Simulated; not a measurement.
# Ni2Se2, PBE: a self-consistent calculation at fixed positions

Program: an electronic-structure code (development build), plane waves with its own PAW datasets. The cell is a known structure type with other elements put in, at an estimated volume. It was generated, and needn't be a real material.

## Input

Lengths are in Å, energies in eV and positions fractional. Keys for the starting density, mixing and convergence are left out.

```yaml
crystal:
  lattice:
    - [2.6287681, 2.6287681, 0.0]
    - [-2.6287681, 2.6287681, 0.0]
    - [0.0, 0.0, 5.25753619]
  atoms:
    - { symbol: Ni, position: [0.0, 0.0, 0.0], spin: 2.0 }
    - { symbol: Ni, position: [0.5, 0.5, 0.5], spin: -2.0 }
    - { symbol: Se, position: [0.0, 0.0, 0.5] }
    - { symbol: Se, position: [0.5, 0.5, 0.0] }
kpoints:
  mp_grid: { grid: [5, 5, 4], shift: [0.0, 0.0, 0.5] }
magnetization:
  spin_polarized: true
scf:
  occupations: { method: fermi_dirac }
hamiltonian:
  pseudopotentials: { kind: paw }
  xc: pbe
basis:
  ecutwfc: 420
```

## Result

- Free energy: -22617.6681 eV per cell, -5654.4170 eV per atom (its zero depends on the PAW datasets)
- Energy extrapolated to zero smearing: -22617.5930 eV per cell
- Valence electrons: 68
- k-points at the start of the run: 12
- Spin: collinear, with every site's spin moment under 0.01 μB

Electrons near each atom are the smooth valence density's integral over a sphere (radii in Å: Ni 1.38, Se 1.40). The spheres may overlap, only waves up to 11 Å⁻¹ are summed, and the values aren't ionic charges.

| Atom | Electrons |
|---|---|
| Ni 1 | 17.40 |
| Ni 2 | 17.40 |
| Se 3 | 15.01 |
| Se 4 | 15.01 |

Long-wave Fourier components of the smooth valence density, as the integral over the cell of the density times exp(-iG·r), in electrons:

| h k l | d, Å | Re | Im |
|---|---|---|---|
| 0 1 1 | 3.035 | 5.47 | 0.00 |
| 0 1 -1 | 3.035 | 5.47 | 0.00 |
| 1 0 1 | 3.035 | 5.47 | 0.00 |
| 1 0 -1 | 3.035 | 5.47 | 0.00 |
| 1 1 0 | 2.629 | 45.0 | 0.00 |
| 1 -1 0 | 2.629 | 45.0 | 0.00 |
| 0 0 2 | 2.629 | 45.0 | 0.00 |
| 0 2 0 | 1.859 | 34.2 | 0.00 |
| 2 0 0 | 1.859 | 34.2 | 0.00 |
| 1 1 2 | 1.859 | 34.2 | 0.00 |
| 1 1 -2 | 1.859 | 34.2 | 0.00 |
| 1 -1 2 | 1.859 | 34.2 | 0.00 |
| 1 -1 -2 | 1.859 | 34.2 | 0.00 |
| 1 2 1 | 1.585 | 4.79 | 0.00 |

This state isn't known to be the ground state.
